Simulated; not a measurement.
# KF3CoS2O4, PBE: a self-consistent calculation at fixed positions

Program: an electronic-structure code (development build), plane waves with its own PAW datasets. The cell is a stack of two films. It was generated, and needn't be a real material.

## Input

Lengths are in Å, energies in eV and positions fractional. Keys for the starting density, mixing and convergence are left out.

```yaml
crystal:
  lattice:
    - [4.283018, -0.056452, 0.001895]
    - [0.129031, -4.226518, 0.023243]
    - [0.005077, -0.06222, 11.57811]
  atoms:
    - { symbol: K, position: [0.942758, 0.076728, 0.259312] }
    - { symbol: F, position: [0.907669, 0.587511, 0.073137] }
    - { symbol: F, position: [0.451585, 0.573199, 0.266671] }
    - { symbol: F, position: [0.427948, 0.037238, 0.092846] }
    - { symbol: Co, position: [0.447561, 0.545877, 0.073297] }
    - { symbol: S, position: [0.846778, 0.598944, 0.53398] }
    - { symbol: S, position: [0.361559, 0.101669, 0.822335] }
    - { symbol: O, position: [0.146612, 0.542351, 0.46295] }
    - { symbol: O, position: [0.802858, 0.870002, 0.627593] }
    - { symbol: O, position: [0.633133, 0.083723, 0.901021] }
    - { symbol: O, position: [0.346362, 0.342604, 0.748143] }
kpoints:
  mp_grid: { grid: [4, 4, 2], shift: [0.5, 0.5, 0.5] }
magnetization:
  spin_polarized: false
scf:
  occupations: { method: fermi_dirac }
  lower_state_search: "off"
hamiltonian:
  pseudopotentials: { kind: paw }
  xc: pbe
basis:
  ecutwfc: 420
```

## Result

- Free energy: -13157.3685 eV per cell, -1196.1244 eV per atom (its zero depends on the PAW datasets)
- Energy extrapolated to zero smearing: -13157.2126 eV per cell
- Valence electrons: 83
- k-points at the start of the run: 16
- Spin: not polarised

Electrons near each atom are the smooth valence density's integral over a sphere (radii in Å: K 1.40, F 0.96, Co 1.39, S 1.32, O 0.95). The spheres may overlap, only waves up to 11 Å⁻¹ are summed, and the values aren't ionic charges.

| Atom | Electrons |
|---|---|
| K 1 | 7.80 |
| F 2 | 6.64 |
| F 3 | 6.61 |
| F 4 | 6.65 |
| Co 5 | 15.99 |
| S 6 | 6.64 |
| S 7 | 8.28 |
| O 8 | 5.69 |
| O 9 | 5.63 |
| O 10 | 5.81 |
| O 11 | 6.07 |

Long-wave Fourier components of the smooth valence density, as its integral over the cell times exp(-iG·r), in electrons:

| h k l | d, Å | Re | Im |
|---|---|---|---|
| 0 0 1 | 11.578 | 17.5 | -11.2 |
| 0 0 2 | 5.789 | 4.31 | -17.6 |
| 1 0 0 | 4.279 | -15.7 | -2.92 |
| 0 1 0 | 4.224 | -12.6 | 3.85 |
| 1 0 1 | 4.014 | -23.4 | -2.51 |
| 1 0 -1 | 4.013 | -18.8 | -4.08 |
| 0 1 1 | 3.982 | 5.65 | 6.74 |
| 0 1 -1 | 3.955 | -8.36 | -13.8 |
| 0 0 3 | 3.859 | -1.71 | -12.3 |
| 1 0 2 | 3.442 | 2.86 | 8.28 |
| 1 0 -2 | 3.440 | -1.97 | -1.73 |
| 0 1 2 | 3.430 | -1.01 | 20.1 |
| 0 1 -2 | 3.395 | -22.8 | 0.63 |
| 1 1 0 | 3.074 | 1.30 | 12.6 |

This state isn't known to be the ground state.
